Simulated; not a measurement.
# Ni2Si2, PBE: a self-consistent calculation at fixed positions

Program: an electronic-structure code (development build), plane waves with its own PAW datasets. The cell is a crystal's, with a point defect. It was generated, and needn't be a real material.

## Input

Lengths are in Å, energies in eV and positions fractional. Keys for the starting density, mixing and convergence are left out.

```yaml
crystal:
  lattice:
    - [-0.032377, 4.114593, 0.147679]
    - [4.056005, -0.032377, 0.048018]
    - [1.953442, 1.861584, -4.637777]
  atoms:
    - { symbol: Ni, position: [0.768636, 0.279682, 0.478387] }
    - { symbol: Ni, position: [0.286611, 0.750429, 0.497734] }
    - { symbol: Si, position: [0.391778, 0.35509, 0.235185] }
    - { symbol: Si, position: [0.621068, 0.645044, 0.752491] }
kpoints:
  mp_grid: { grid: [5, 5, 4], shift: [0.0, 0.0, 0.5] }
magnetization:
  spin_polarized: false
scf:
  occupations: { method: fermi_dirac }
  lower_state_search: "off"
hamiltonian:
  pseudopotentials: { kind: paw }
  xc: pbe
basis:
  ecutwfc: 420
```

## Result

- Free energy: -12950.4621 eV per cell, -3237.6155 eV per atom (its zero depends on the PAW datasets)
- Energy extrapolated to zero smearing: -12950.4104 eV per cell
- Valence electrons: 44
- k-points at the start of the run: 50
- Spin: not polarised

Electrons near each atom are the smooth valence density's integral over a sphere (radii in Å: Ni 1.38, Si 1.40). The spheres may overlap, only waves up to 11 Å⁻¹ are summed, and the values aren't ionic charges.

| Atom | Electrons |
|---|---|
| Ni 1 | 17.61 |
| Ni 2 | 17.67 |
| Si 3 | 3.45 |
| Si 4 | 3.46 |

Long-wave Fourier components of the smooth valence density, as its integral over the cell times exp(-iG·r), in electrons:

| h k l | d, Å | Re | Im |
|---|---|---|---|
| 0 0 1 | 4.725 | -31.4 | -2.37 |
| 1 0 0 | 3.872 | -4.40 | 0.40 |
| 0 1 0 | 3.760 | -4.80 | 0.26 |
| 0 1 1 | 3.693 | -1.79 | -0.12 |
| 1 0 1 | 3.668 | 1.24 | -0.34 |
| 1 -1 0 | 2.910 | -24.5 | 2.02 |
| 1 1 1 | 2.860 | -24.2 | 5.13 |
| 1 0 -1 | 2.594 | 0.71 | -0.03 |
| 1 1 0 | 2.526 | 23.8 | -6.57 |
| 0 1 -1 | 2.518 | 4.49 | -0.66 |
| 1 -1 -1 | 2.517 | 24.6 | -3.79 |
| 0 1 2 | 2.458 | 1.27 | 0.10 |
| 1 -1 1 | 2.441 | 23.5 | -0.10 |
| 1 0 2 | 2.414 | -3.67 | 0.16 |

This state isn't known to be the ground state.
